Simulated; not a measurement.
# Zn2Ru2Ca2, r2SCAN: a self-consistent calculation at fixed positions

Program: an electronic-structure code (development build), plane waves with its own PAW datasets. The cell is a known structure type with other elements put in, then strained and with its atoms displaced. It was generated, and needn't be a real material.

## Input

Lengths are in Å, energies in eV and positions fractional. Keys for the starting density, mixing and convergence are left out.

```yaml
crystal:
  lattice:
    - [2.096007, 3.519518, 0.02366]
    - [-2.015005, 3.472751, 0.013669]
    - [0.020011, 0.043164, 8.176455]
  atoms:
    - { symbol: Zn, position: [0.308357, 0.355827, 0.215979] }
    - { symbol: Zn, position: [0.549701, 0.715629, 0.760217] }
    - { symbol: Ru, position: [0.344879, 0.335308, 0.750187] }
    - { symbol: Ru, position: [0.681778, 0.63073, 0.244243] }
    - { symbol: Ca, position: [0.00352, 0.005916, 0.005287] }
    - { symbol: Ca, position: [0.024714, 0.049366, 0.482797] }
kpoints:
  mp_grid: { grid: [5, 5, 3], shift: [0.0, 0.5, 0.5] }
magnetization:
  spin_polarized: false
scf:
  occupations: { method: fermi_dirac }
  lower_state_search: "off"
hamiltonian:
  pseudopotentials: { kind: paw }
  xc: r2scan
basis:
  ecutwfc: 500
```

## Result

- Free energy: -22073.1770 eV per cell, -3678.8628 eV per atom (its zero depends on the PAW datasets)
- Energy extrapolated to zero smearing: -22073.1207 eV per cell
- Valence electrons: 76
- k-points at the start of the run: 38
- Spin: not polarised

Electrons near each atom are the smooth valence density's integral over a sphere (radii in Å: Zn 1.40, Ru 1.40, Ca 1.40). The spheres may overlap, only waves up to 11 Å⁻¹ are summed, and the values aren't ionic charges.

| Atom | Electrons |
|---|---|
| Zn 1 | 11.87 |
| Zn 2 | 12.18 |
| Ru 3 | 15.45 |
| Ru 4 | 15.34 |
| Ca 5 | 8.55 |
| Ca 6 | 8.47 |

Long-wave Fourier components of the smooth valence density, as its integral over the cell times exp(-iG·r), in electrons:

| h k l | d, Å | Re | Im |
|---|---|---|---|
| 0 0 1 | 8.176 | 3.76 | -1.02 |
| 0 0 2 | 4.088 | -29.0 | -2.63 |
| 1 0 0 | 3.579 | -10.3 | -5.94 |
| 0 1 0 | 3.508 | -8.45 | -1.89 |
| 1 1 0 | 3.495 | -2.46 | -4.67 |
| 1 0 1 | 3.290 | 6.12 | -8.23 |
| 1 0 -1 | 3.267 | -8.56 | 7.30 |
| 1 1 1 | 3.226 | -3.70 | 5.40 |
| 0 1 1 | 3.225 | -0.25 | 5.40 |
| 0 1 -1 | 3.222 | -2.15 | -3.51 |
| 1 1 -1 | 3.202 | 2.66 | 0.60 |
| 0 0 3 | 2.725 | -7.07 | -3.64 |
| 1 0 2 | 2.706 | 26.0 | 3.94 |
| 1 0 -2 | 2.680 | 31.0 | 1.56 |

This state isn't known to be the ground state.
